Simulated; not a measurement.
# Fe2Br4, a composed functional: a self-consistent calculation at fixed positions

Program: an electronic-structure code (development build), plane waves with its own PAW datasets. The cell is strained, with displaced atoms. It was generated, and needn't be a real material.

## Input

Lengths are in Å, energies in eV and positions fractional. Keys for the starting density, mixing and convergence are left out.

```yaml
crystal:
  lattice:
    - [5.637499, 3.179996, -0.015579]
    - [-1.938383, 3.282563, -0.012311]
    - [-0.002696, -0.025008, 6.216476]
  atoms:
    - { symbol: Fe, position: [0.009661, 0.99312, 0.008616] }
    - { symbol: Fe, position: [0.49767, 0.497361, 0.995919] }
    - { symbol: Br, position: [0.170265, 0.489314, 0.241714] }
    - { symbol: Br, position: [0.66937, 0.999878, 0.224143] }
    - { symbol: Br, position: [0.34405, 0.005801, 0.73601] }
    - { symbol: Br, position: [0.822249, 0.513192, 0.761642] }
kpoints:
  mp_grid: { grid: [2, 3, 2], shift: [0, 0, 0] }
magnetization:
  spin_polarized: false
scf:
  occupations: { method: fermi_dirac, width: 0.0103 }
hamiltonian:
  pseudopotentials: { kind: paw }
  xc:
    exchange: pbe
    correlation: pbe
    exx: { coeff: 0.111, omega: 0.186 }
basis:
  ecutwfc: 420
```

## Result

The hybrid ran on the mesh above. Its free energy and density were then corrected to a 3×5×3 mesh, by adding the change that a PBE run showed between the two meshes.

- Free energy: -20095.9160 eV per cell, -3349.3193 eV per atom (its zero depends on the PAW datasets)
- Valence electrons: 60
- k-points at the start of the run: 8
- Spin: not polarised

Electrons near each atom are the smooth valence density's integral over a sphere (radii in Å: Fe 1.40, Br 1.40). The spheres may overlap, only waves up to 11 Å⁻¹ are summed, and the values aren't ionic charges.

| Atom | Electrons |
|---|---|
| Fe 1 | 15.14 |
| Fe 2 | 15.20 |
| Br 3 | 6.06 |
| Br 4 | 6.06 |
| Br 5 | 6.03 |
| Br 6 | 6.04 |

Long-wave Fourier components of the smooth valence density, as the integral over the cell of the density times exp(-iG·r), in electrons:

| h k l | d, Å | Re | Im |
|---|---|---|---|
| 1 0 0 | 6.471 | -0.75 | -0.71 |
| 0 0 1 | 6.216 | 30.2 | -0.32 |
| 1 0 -1 | 4.494 | 0.49 | 1.73 |
| 1 0 1 | 4.472 | -0.34 | -1.55 |
| 0 1 0 | 3.811 | 0.01 | 0.26 |
| 1 -1 0 | 3.313 | 17.9 | -1.27 |
| 0 1 -1 | 3.259 | 0.13 | 1.24 |
| 1 1 0 | 3.256 | 16.8 | 0.33 |
| 0 1 1 | 3.240 | -0.54 | -0.57 |
| 2 0 0 | 3.236 | 16.9 | -1.02 |
| 0 0 2 | 3.108 | 11.4 | -2.06 |
| 1 -1 1 | 2.928 | 31.6 | -0.98 |
| 1 -1 -1 | 2.920 | 12.6 | -0.38 |
| 1 1 -1 | 2.894 | 13.1 | 1.22 |

This state isn't known to be the ground state. Spin polarisation was switched off, and a magnetic state may lie much lower.
